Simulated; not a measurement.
# Sm3Pd3Hg3, PBE: a self-consistent calculation at fixed positions

Program: an electronic-structure code (development build), plane waves with its own PAW datasets. The cell is disordered. It was generated, and needn't be a real material.

## Input

Lengths are in Å, energies in eV and positions fractional. Keys for the starting density, mixing and convergence are left out.

```yaml
crystal:
  lattice:
    - [6.363612, 1.392648, 0.121599]
    - [0.620231, 6.193854, -0.667605]
    - [-0.986122, 1.062305, 5.620972]
  atoms:
    - { symbol: Sm, position: [0.506108, 0.938488, 0.248368] }
    - { symbol: Sm, position: [0.95479, 0.08165, 0.100457] }
    - { symbol: Sm, position: [0.695368, 0.304765, 0.554093] }
    - { symbol: Pd, position: [0.901081, 0.584375, 0.108714] }
    - { symbol: Pd, position: [0.24145, 0.633894, 0.383931] }
    - { symbol: Pd, position: [0.091663, 0.441708, 0.730558] }
    - { symbol: Hg, position: [0.639897, 0.87759, 0.76878] }
    - { symbol: Hg, position: [0.22854, 0.901826, 0.724564] }
    - { symbol: Hg, position: [0.440476, 0.489071, 0.97844] }
kpoints:
  mp_grid: { grid: [3, 3, 3], shift: [0.5, 0.5, 0.0] }
magnetization:
  spin_polarized: false
scf:
  occupations: { method: fermi_dirac }
  lower_state_search: "off"
hamiltonian:
  pseudopotentials: { kind: paw }
  xc: pbe
basis:
  ecutwfc: 420
```

## Result

- Free energy: -87080.3658 eV per cell, -9675.5962 eV per atom (its zero depends on the PAW datasets)
- Energy extrapolated to zero smearing: -87079.1373 eV per cell
- Valence electrons: 162
- k-points at the start of the run: 14
- Spin: not polarised

Electrons near each atom are the smooth valence density's integral over a sphere (radii in Å: Sm 1.40, Pd 1.40, Hg 1.40). The spheres may overlap, only waves up to 11 Å⁻¹ are summed, and the values aren't ionic charges.

| Atom | Electrons |
|---|---|
| Sm 1 | 13.74 |
| Sm 2 | 13.73 |
| Sm 3 | 13.71 |
| Pd 4 | 17.22 |
| Pd 5 | 17.26 |
| Pd 6 | 17.15 |
| Hg 7 | 18.79 |
| Hg 8 | 18.72 |
| Hg 9 | 18.65 |

Long-wave Fourier components of the smooth valence density, as its integral over the cell times exp(-iG·r), in electrons:

| h k l | d, Å | Re | Im |
|---|---|---|---|
| 1 0 0 | 6.146 | -2.83 | -9.00 |
| 0 1 0 | 5.930 | -10.7 | 21.5 |
| 0 0 1 | 5.742 | 13.4 | 15.5 |
| 1 1 0 | 5.157 | 3.35 | 2.39 |
| 1 0 -1 | 4.508 | -3.03 | 11.1 |
| 0 1 1 | 4.347 | -3.36 | 7.64 |
| 1 0 1 | 3.941 | 9.28 | 6.78 |
| 0 1 -1 | 3.934 | -7.15 | -2.55 |
| 1 1 -1 | 3.887 | -14.1 | 4.37 |
| 1 1 1 | 3.788 | -1.95 | -8.94 |
| 1 -1 0 | 3.721 | -25.9 | 18.1 |
| 1 -1 -1 | 3.350 | 34.8 | 1.30 |
| 2 1 0 | 3.167 | -4.27 | -26.2 |
| 1 2 0 | 3.077 | -1.05 | -39.2 |

This state isn't known to be the ground state.
